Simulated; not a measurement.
# S8Fe4Co2Ge2, PBE +U: a self-consistent calculation at fixed positions

Program: an electronic-structure code (development build), plane waves with its own PAW datasets. The cell is a known structure type with other elements put in, at an estimated volume. It was generated, and needn't be a real material.

## Input

Lengths are in Å, energies in eV and positions fractional. Keys for the starting density, mixing and convergence are left out.

```yaml
crystal:
  lattice:
    - [7.31034151, 0.0, 0.0]
    - [0.0, 6.22975622, 0.0]
    - [0.0, 0.0, 5.98645874]
  atoms:
    - { symbol: S, position: [0.226, 0.344, 0.359] }
    - { symbol: S, position: [0.274, 0.656, 0.859] }
    - { symbol: S, position: [0.774, 0.344, 0.359] }
    - { symbol: S, position: [0.726, 0.656, 0.859] }
    - { symbol: S, position: [0.0, 0.199, 0.838] }
    - { symbol: S, position: [0.5, 0.801, 0.338] }
    - { symbol: Fe, position: [0.252, 0.324, 0.0], spin: 4.0 }
    - { symbol: Fe, position: [0.248, 0.676, 0.5], spin: 4.0 }
    - { symbol: Fe, position: [0.748, 0.324, 0.0], spin: 4.0 }
    - { symbol: Fe, position: [0.752, 0.676, 0.5], spin: -4.0 }
    - { symbol: S, position: [0.0, 0.851, 0.394] }
    - { symbol: S, position: [0.5, 0.149, 0.894] }
    - { symbol: Co, position: [0.0, 0.848, 0.995], spin: -3.0 }
    - { symbol: Co, position: [0.5, 0.152, 0.495], spin: -3.0 }
    - { symbol: Ge, position: [0.0, 0.179, 0.49] }
    - { symbol: Ge, position: [0.5, 0.821, 0.99] }
kpoints:
  mp_grid: { grid: [3, 3, 3], shift: [0.0, 0.0, 0.0] }
magnetization:
  spin_polarized: true
scf:
  occupations: { method: fermi_dirac, width: 0.0549 }
hamiltonian:
  pseudopotentials: { kind: paw }
  xc: pbe
  hubbard:
    projectors: all-electron-ortho-atomic
    sites:
      - { species: Co, l: d, u_eff: 2.69 }
      - { species: Fe, l: d, u_eff: 4.24 }
basis:
  ecutwfc: 420
```

## Result

- Free energy: -43971.4319 eV per cell, -2748.2145 eV per atom (its zero depends on the PAW datasets)
- Energy extrapolated to zero smearing: -43971.4319 eV per cell
- Valence electrons: 174
- k-points at the start of the run: 14
- Spin: collinear
- Total spin moment of the cell: about 2.0 μB

Electrons near each atom are the smooth valence density's integral over a sphere (radii in Å: S 1.32, Fe 1.40, Co 1.39, Ge 1.40). The spheres may overlap, only waves up to 11 Å⁻¹ are summed, and the values aren't ionic charges. The spin moments are the program's own, from other spheres that don't overlap.

| Atom | Electrons | Spin moment, μB |
|---|---|---|
| S 1 | 5.80 | 0.03 |
| S 2 | 5.80 | 0.02 |
| S 3 | 5.79 | -0.02 |
| S 4 | 5.79 | -0.02 |
| S 5 | 5.80 | 0.03 |
| S 6 | 5.80 | -0.03 |
| Fe 7 | 15.89 | 3.12 |
| Fe 8 | 16.07 | 2.41 |
| Fe 9 | 16.07 | 2.44 |
| Fe 10 | 15.90 | -3.07 |
| S 11 | 5.77 | -0.02 |
| S 12 | 5.77 | 0.03 |
| Co 13 | 16.34 | -1.78 |
| Co 14 | 16.33 | -1.81 |
| Ge 15 | 13.98 | 0.00 |
| Ge 16 | 13.98 | 0.01 |

Long-wave Fourier components of the smooth valence density, as its integral over the cell times exp(-iG·r), in electrons:

| h k l | d, Å | Re | Im |
|---|---|---|---|
| 1 0 0 | 7.310 | 0.01 | 0.04 |
| 0 1 0 | 6.230 | 0.72 | 0.02 |
| 0 0 1 | 5.987 | -0.02 | 0.04 |
| 1 1 0 | 4.742 | 0.25 | 0.42 |
| 1 -1 0 | 4.742 | -0.24 | -0.36 |
| 1 0 1 | 4.632 | 1.91 | -0.31 |
| 1 0 -1 | 4.632 | 1.89 | 0.79 |
| 0 1 1 | 4.316 | -1.89 | -4.34 |
| 0 1 -1 | 4.316 | 1.89 | -4.44 |
| 1 1 1 | 3.717 | 5.65 | 0.07 |
| 1 1 -1 | 3.717 | 5.72 | -0.37 |
| 1 -1 1 | 3.717 | 5.73 | 0.09 |
| 1 -1 -1 | 3.717 | 5.66 | -0.37 |
| 2 0 0 | 3.655 | -1.06 | -0.06 |

A later search on this cell and these settings reached a state 11 meV per atom lower, so the state above isn't the ground state.
